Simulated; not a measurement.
# CH4, a composed functional: a self-consistent calculation at fixed positions

Program: an electronic-structure code (development build), plane waves with its own PAW datasets. The system is an isolated atom, molecule or cluster in a periodic box.

## Input

Lengths are in Å, energies in eV and positions fractional. Keys for the starting density, mixing and convergence are left out.

```yaml
crystal:
  lattice:
    - [10.145083, 0.0, 0.0]
    - [0.0, 10.131663, 0.0]
    - [0.0, 0.0, 10.353878]
  atoms:
    - { symbol: C, position: [0.511255211, 0.530711068, 0.50472211] }
    - { symbol: H, position: [0.577945639, 0.551577472, 0.586456713] }
    - { symbol: H, position: [0.553100387, 0.565759891, 0.413543287] }
    - { symbol: H, position: [0.422054361, 0.57738657, 0.522278873] }
    - { symbol: H, position: [0.496866389, 0.42261343, 0.503517422] }
kpoints:
  mp_grid: { grid: [1, 1, 1], shift: [0.0, 0.0, 0.0] }
magnetization:
  spin_polarized: false
scf:
  occupations: { method: fermi_dirac }
  lower_state_search: "off"
hamiltonian:
  pseudopotentials: { kind: paw }
  xc: { exchange: { b88: 0.83, slater: 0.17 }, correlation: lda }
basis:
  ecutwfc: 420
```

## Result

- Free energy: -321.5649 eV per cell, -64.3130 eV per atom (its zero depends on the PAW datasets)
- Energy extrapolated to zero smearing: -321.5649 eV per cell
- Valence electrons: 8
- k-points at the start of the run: 1
- Spin: not polarised

Electrons near each atom are the smooth valence density's integral over a sphere (radii in Å: C 1.06, H 0.66). The spheres may overlap, only waves up to 11 Å⁻¹ are summed, and the values aren't ionic charges.

| Atom | Electrons |
|---|---|
| C 1 | 4.62 |
| H 2 | 0.86 |
| H 3 | 0.87 |
| H 4 | 0.95 |
| H 5 | 0.86 |

Long-wave Fourier components of the smooth valence density, as its integral over the cell times exp(-iG·r), in electrons:

| h k l | d, Å | Re | Im |
|---|---|---|---|
| 0 0 1 | 10.354 | -7.40 | 0.27 |
| 1 0 0 | 10.145 | -7.38 | 0.57 |
| 0 1 0 | 10.132 | -7.25 | 1.42 |
| 1 0 1 | 7.246 | 6.83 | -0.67 |
| 1 0 -1 | 7.246 | 6.86 | -0.24 |
| 0 1 1 | 7.242 | 6.68 | -1.52 |
| 0 1 -1 | 7.242 | 6.75 | -1.02 |
| 1 1 0 | 7.169 | 6.58 | -1.80 |
| 1 -1 0 | 7.169 | 6.82 | 0.72 |
| 1 1 1 | 5.894 | -6.09 | 1.78 |
| 1 1 -1 | 5.894 | -6.18 | 1.35 |
| 1 -1 1 | 5.894 | -6.30 | -0.51 |
| 1 -1 -1 | 5.894 | -6.30 | -0.89 |
| 0 0 2 | 5.177 | 5.88 | -0.47 |

This state isn't known to be the ground state.
